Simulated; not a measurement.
# Li4B2Zr, r2SCAN: a self-consistent calculation at fixed positions

Program: an electronic-structure code (development build), plane waves with its own PAW datasets. The cell is a known structure type with other elements put in, at an estimated volume. It was generated, and needn't be a real material.

## Input

Lengths are in Å, energies in eV and positions fractional. Keys for the starting density, mixing and convergence are left out.

```yaml
crystal:
  lattice:
    - [4.421409, 0.0, 0.0]
    - [-2.210705, 3.829053, 0.0]
    - [-2.210705, 1.276351, 5.675903]
  atoms:
    - { symbol: Li, position: [0.787, 0.213, 0.361] }
    - { symbol: Li, position: [0.213, 0.787, 0.639] }
    - { symbol: Li, position: [0.927, 0.073, 0.781] }
    - { symbol: Li, position: [0.073, 0.927, 0.219] }
    - { symbol: B, position: [0.635, 0.365, 0.905] }
    - { symbol: B, position: [0.365, 0.635, 0.095] }
    - { symbol: Zr, position: [0.5, 0.5, 0.5] }
kpoints:
  mp_grid: { grid: [5, 5, 3], shift: [0.5, 0.5, 0.0] }
magnetization:
  spin_polarized: false
scf:
  occupations: { method: gaussian, width: 0.0275 }
  lower_state_search: "off"
hamiltonian:
  pseudopotentials: { kind: paw }
  xc: r2scan
basis:
  ecutwfc: 500
```

## Result

- Free energy: -5323.0793 eV per cell, -760.4399 eV per atom (its zero depends on the PAW datasets)
- Energy extrapolated to zero smearing: -5323.0788 eV per cell
- Valence electrons: 30
- k-points at the start of the run: 24
- Spin: not polarised

Electrons near each atom are the smooth valence density's integral over a sphere (radii in Å: Li 1.40, B 1.15, Zr 1.40). The spheres may overlap, only waves up to 11 Å⁻¹ are summed, and the values aren't ionic charges.

| Atom | Electrons |
|---|---|
| Li 1 | 3.02 |
| Li 2 | 3.02 |
| Li 3 | 2.82 |
| Li 4 | 2.82 |
| B 5 | 2.27 |
| B 6 | 2.27 |
| Zr 7 | 10.22 |

Long-wave Fourier components of the smooth valence density, as its integral over the cell times exp(-iG·r), in electrons:

| h k l | d, Å | Re | Im |
|---|---|---|---|
| 0 0 1 | 5.676 | -7.97 | 0.00 |
| 0 1 0 | 3.736 | -5.00 | 0.00 |
| 1 0 0 | 3.736 | -5.00 | 0.00 |
| 1 -1 -1 | 3.736 | -4.98 | 0.00 |
| 0 1 1 | 3.492 | 5.37 | 0.00 |
| 1 0 -1 | 3.492 | 5.37 | 0.00 |
| 1 -1 0 | 3.492 | 5.35 | 0.00 |
| 0 1 -1 | 2.847 | 4.26 | 0.00 |
| 1 0 1 | 2.847 | 4.26 | 0.00 |
| 1 -1 -2 | 2.847 | 4.25 | 0.00 |
| 0 0 2 | 2.838 | 2.10 | 0.00 |
| 1 -1 1 | 2.545 | -2.91 | 0.00 |
| 0 1 2 | 2.545 | -2.94 | 0.00 |
| 1 0 -2 | 2.545 | -2.94 | 0.00 |

This state isn't known to be the ground state.
